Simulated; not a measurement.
# F9Co3K3, a composed functional: a self-consistent calculation at fixed positions

Program: an electronic-structure code (development build), plane waves with its own PAW datasets. The cell is a known structure type with other elements put in, then strained and with its atoms displaced. It was generated, and needn't be a real material.

## Input

Lengths are in Å, energies in eV and positions fractional. Keys for the starting density, mixing and convergence are left out.

```yaml
crystal:
  lattice:
    - [3.056825, -5.322757, -0.02635]
    - [-3.086194, 1.794314, 7.46983]
    - [-3.065477, -5.327752, -0.004583]
  atoms:
    - { symbol: F, position: [0.970564, 0.6774, 0.289901] }
    - { symbol: F, position: [0.953515, 0.669659, 0.756535] }
    - { symbol: F, position: [0.39857, 0.677859, 0.305789] }
    - { symbol: F, position: [0.03121, 0.321686, 0.267362] }
    - { symbol: F, position: [0.010012, 0.302382, 0.70717] }
    - { symbol: F, position: [0.591313, 0.316708, 0.697237] }
    - { symbol: Co, position: [0.010564, 0.503845, 0.487493] }
    - { symbol: K, position: [0.006641, 0.995022, 0.99319] }
    - { symbol: F, position: [0.492891, 0.983494, 0.528983] }
    - { symbol: F, position: [0.481579, 0.001913, 0.012709] }
    - { symbol: F, position: [0.018584, 0.991917, 0.492927] }
    - { symbol: Co, position: [0.762942, 0.127651, 0.636402] }
    - { symbol: Co, position: [0.242395, 0.87288, 0.38803] }
    - { symbol: K, position: [0.426356, 0.654947, 0.782607] }
    - { symbol: K, position: [0.553038, 0.328429, 0.210021] }
kpoints:
  mp_grid: { grid: [4, 3, 4], shift: [0.0, 0.5, 0.0] }
magnetization:
  spin_polarized: false
scf:
  occupations: { method: fermi_dirac }
  lower_state_search: "off"
hamiltonian:
  pseudopotentials: { kind: paw }
  xc: { exchange: rpw86, correlation: lda }
basis:
  ecutwfc: 420
```

## Result

- Free energy: -27702.1359 eV per cell, -1846.8091 eV per atom (its zero depends on the PAW datasets)
- Energy extrapolated to zero smearing: -27701.9031 eV per cell
- Valence electrons: 141
- k-points at the start of the run: 26
- Spin: not polarised

Electrons near each atom are the smooth valence density's integral over a sphere (radii in Å: F 0.96, Co 1.39, K 1.40). The spheres may overlap, only waves up to 11 Å⁻¹ are summed, and the values aren't ionic charges.

| Atom | Electrons |
|---|---|
| F 1 | 6.68 |
| F 2 | 6.67 |
| F 3 | 6.70 |
| F 4 | 6.68 |
| F 5 | 6.71 |
| F 6 | 6.68 |
| Co 7 | 16.56 |
| K 8 | 7.79 |
| F 9 | 6.70 |
| F 10 | 6.71 |
| F 11 | 6.74 |
| Co 12 | 16.58 |
| Co 13 | 16.65 |
| K 14 | 7.79 |
| K 15 | 7.79 |

Long-wave Fourier components of the smooth valence density, as its integral over the cell times exp(-iG·r), in electrons:

| h k l | d, Å | Re | Im |
|---|---|---|---|
| 0 1 0 | 7.454 | 9.12 | 0.55 |
| 1 0 1 | 5.173 | -43.1 | 1.32 |
| 1 -1 0 | 5.171 | -41.2 | -1.26 |
| 0 0 1 | 5.164 | -40.4 | 1.26 |
| 1 -1 1 | 4.819 | 15.2 | -1.77 |
| 0 1 1 | 4.804 | 16.7 | 1.17 |
| 1 0 0 | 4.775 | 19.1 | -2.82 |
| 1 -2 0 | 3.865 | -11.7 | -1.36 |
| 1 1 1 | 3.845 | -11.1 | 4.94 |
| 0 1 -1 | 3.844 | -12.3 | -4.27 |
| 0 2 0 | 3.727 | 7.93 | -0.91 |
| 1 -2 1 | 3.434 | 8.55 | -4.09 |
| 0 2 1 | 3.426 | 12.1 | -3.03 |
| 1 1 0 | 3.404 | 12.3 | -0.82 |

This state isn't known to be the ground state.
